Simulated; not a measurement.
# Ni2Al3La, a composed functional: a self-consistent calculation at fixed positions

Program: an electronic-structure code (development build), plane waves with its own PAW datasets. The cell is a known structure type with other elements put in, then strained and with its atoms displaced. It was generated, and needn't be a real material.

## Input

Lengths are in Å, energies in eV and positions fractional. Keys for the starting density, mixing and convergence are left out.

```yaml
crystal:
  lattice:
    - [2.874059, 4.895485, 0.011955]
    - [-2.981393, 4.957455, -0.013696]
    - [0.020839, -0.000816, 4.779276]
  atoms:
    - { symbol: Ni, position: [0.33672, 0.339023, 0.985231] }
    - { symbol: Ni, position: [0.669231, 0.664452, 0.002267] }
    - { symbol: Al, position: [0.508339, 0.495151, 0.490493] }
    - { symbol: Al, position: [0.511421, 0.996689, 0.523372] }
    - { symbol: Al, position: [0.018378, 0.492042, 0.487074] }
    - { symbol: La, position: [0.014679, 0.999681, 0.998965] }
kpoints:
  mp_grid: { grid: [4, 4, 4], shift: [0.0, 0.5, 0.0] }
magnetization:
  spin_polarized: false
scf:
  occupations: { method: fermi_dirac }
  lower_state_search: "off"
hamiltonian:
  pseudopotentials: { kind: paw }
  xc: { exchange: r2scan, correlation: pbe }
basis:
  ecutwfc: 500
```

## Result

- Free energy: -19574.8429 eV per cell, -3262.4738 eV per atom (its zero depends on the PAW datasets)
- Energy extrapolated to zero smearing: -19574.7796 eV per cell
- Valence electrons: 56
- k-points at the start of the run: 32
- Spin: not polarised

Electrons near each atom are the smooth valence density's integral over a sphere (radii in Å: Ni 1.38, Al 1.40, La 1.40). The spheres may overlap, only waves up to 11 Å⁻¹ are summed, and the values aren't ionic charges.

| Atom | Electrons |
|---|---|
| Ni 1 | 17.22 |
| Ni 2 | 17.20 |
| Al 3 | 1.82 |
| Al 4 | 1.82 |
| Al 5 | 1.81 |
| La 6 | 8.05 |

Long-wave Fourier components of the smooth valence density, as its integral over the cell times exp(-iG·r), in electrons:

| h k l | d, Å | Re | Im |
|---|---|---|---|
| 0 1 0 | 5.081 | -11.4 | 0.09 |
| 1 0 0 | 4.986 | -10.8 | -0.36 |
| 1 1 0 | 4.926 | -9.91 | -0.04 |
| 0 0 1 | 4.779 | 34.3 | 1.32 |
| 0 1 -1 | 3.495 | -10.7 | 0.62 |
| 0 1 1 | 3.468 | -8.10 | -0.05 |
| 1 0 1 | 3.463 | -7.58 | -0.84 |
| 1 0 -1 | 3.438 | -10.3 | 0.58 |
| 1 1 -1 | 3.430 | -6.82 | 0.41 |
| 1 1 1 | 3.430 | -9.59 | -0.74 |
| 1 -1 0 | 2.927 | 30.2 | -0.46 |
| 1 2 0 | 2.891 | 29.9 | -1.40 |
| 2 1 0 | 2.838 | 29.6 | -1.85 |
| 0 2 0 | 2.540 | -8.23 | 0.28 |

This state isn't known to be the ground state.
